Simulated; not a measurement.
# Li6Sm2Pb4, r2SCAN +U: a self-consistent calculation at fixed positions

Program: an electronic-structure code (development build), plane waves with its own PAW datasets. The cell is a known structure type with other elements put in, at an estimated volume. It was generated, and needn't be a real material.

## Input

Lengths are in Å, energies in eV and positions fractional. Keys for the starting density, mixing and convergence are left out.

```yaml
crystal:
  lattice:
    - [2.33630028, 4.04658536, 0.0]
    - [-4.67260056, 8.09317073, 0.0]
    - [0.0, 0.0, 7.41444674]
  atoms:
    - { symbol: Li, position: [0.3333, 0.1667, 0.648] }
    - { symbol: Li, position: [0.3333, 0.6667, 0.648] }
    - { symbol: Li, position: [0.6667, 0.3333, 0.352] }
    - { symbol: Li, position: [0.6667, 0.8333, 0.352] }
    - { symbol: Li, position: [0.0, 0.0, 0.5] }
    - { symbol: Li, position: [0.0, 0.5, 0.5] }
    - { symbol: Sm, position: [0.0, 0.0, 0.0], spin: 5.0 }
    - { symbol: Sm, position: [0.0, 0.5, 0.0], spin: -5.0 }
    - { symbol: Pb, position: [0.3333, 0.1667, 0.24792] }
    - { symbol: Pb, position: [0.3333, 0.6667, 0.24792] }
    - { symbol: Pb, position: [0.6667, 0.3333, 0.75208] }
    - { symbol: Pb, position: [0.6667, 0.8333, 0.75208] }
kpoints:
  mp_grid: { grid: [5, 3, 3], shift: [0.0, 0.5, 0.0] }
magnetization:
  spin_polarized: true
scf:
  occupations: { method: fermi_dirac }
hamiltonian:
  pseudopotentials: { kind: paw }
  xc: r2scan
  hubbard: { projectors: atomic, sites: [{ species: Sm, l: f, u_eff: 2.73 }] }
basis:
  ecutwfc: 500
```

## Result

- Free energy: -65435.3041 eV per cell, -5452.9420 eV per atom (its zero depends on the PAW datasets)
- Energy extrapolated to zero smearing: -65435.1622 eV per cell
- Valence electrons: 106
- k-points at the start of the run: 23
- Spin: collinear
- Total spin moment of the cell: about 0.0 μB

Electrons near each atom are the smooth valence density's integral over a sphere (radii in Å: Li 1.40, Sm 1.40, Pb 1.40). The spheres may overlap, only waves up to 11 Å⁻¹ are summed, and the values aren't ionic charges. The spin moments are the program's own, from other spheres that don't overlap.

| Atom | Electrons | Spin moment, μB |
|---|---|---|
| Li 1 | 2.72 | 0.00 |
| Li 2 | 2.72 | 0.00 |
| Li 3 | 2.72 | 0.00 |
| Li 4 | 2.72 | 0.00 |
| Li 5 | 2.53 | 0.01 |
| Li 6 | 2.53 | -0.01 |
| Sm 7 | 13.73 | 5.73 |
| Sm 8 | 13.73 | -5.73 |
| Pb 9 | 12.16 | -0.01 |
| Pb 10 | 12.16 | 0.01 |
| Pb 11 | 12.16 | 0.01 |
| Pb 12 | 12.16 | -0.01 |

Long-wave Fourier components of the smooth valence density, as its integral over the cell times exp(-iG·r), in electrons:

| h k l | d, Å | Re | Im |
|---|---|---|---|
| 0 0 1 | 7.414 | 17.1 | 0.00 |
| 0 2 0 | 4.047 | 2.48 | 0.00 |
| 1 0 0 | 4.047 | 2.54 | 0.00 |
| 1 2 0 | 4.047 | 2.54 | 0.00 |
| 0 0 2 | 3.707 | -14.0 | 0.00 |
| 0 2 1 | 3.552 | -6.60 | 0.00 |
| 0 2 -1 | 3.552 | 43.1 | 0.00 |
| 1 0 1 | 3.552 | -6.57 | 0.00 |
| 1 0 -1 | 3.552 | 43.1 | 0.00 |
| 1 2 1 | 3.552 | 43.1 | 0.00 |
| 1 2 -1 | 3.552 | -6.59 | 0.00 |
| 0 2 2 | 2.733 | 27.3 | 0.00 |
| 0 2 -2 | 2.733 | 40.3 | 0.00 |
| 1 0 2 | 2.733 | 27.3 | 0.00 |

This state isn't known to be the ground state. An open f shell has many self-consistent states, and a run often ends in a higher one.
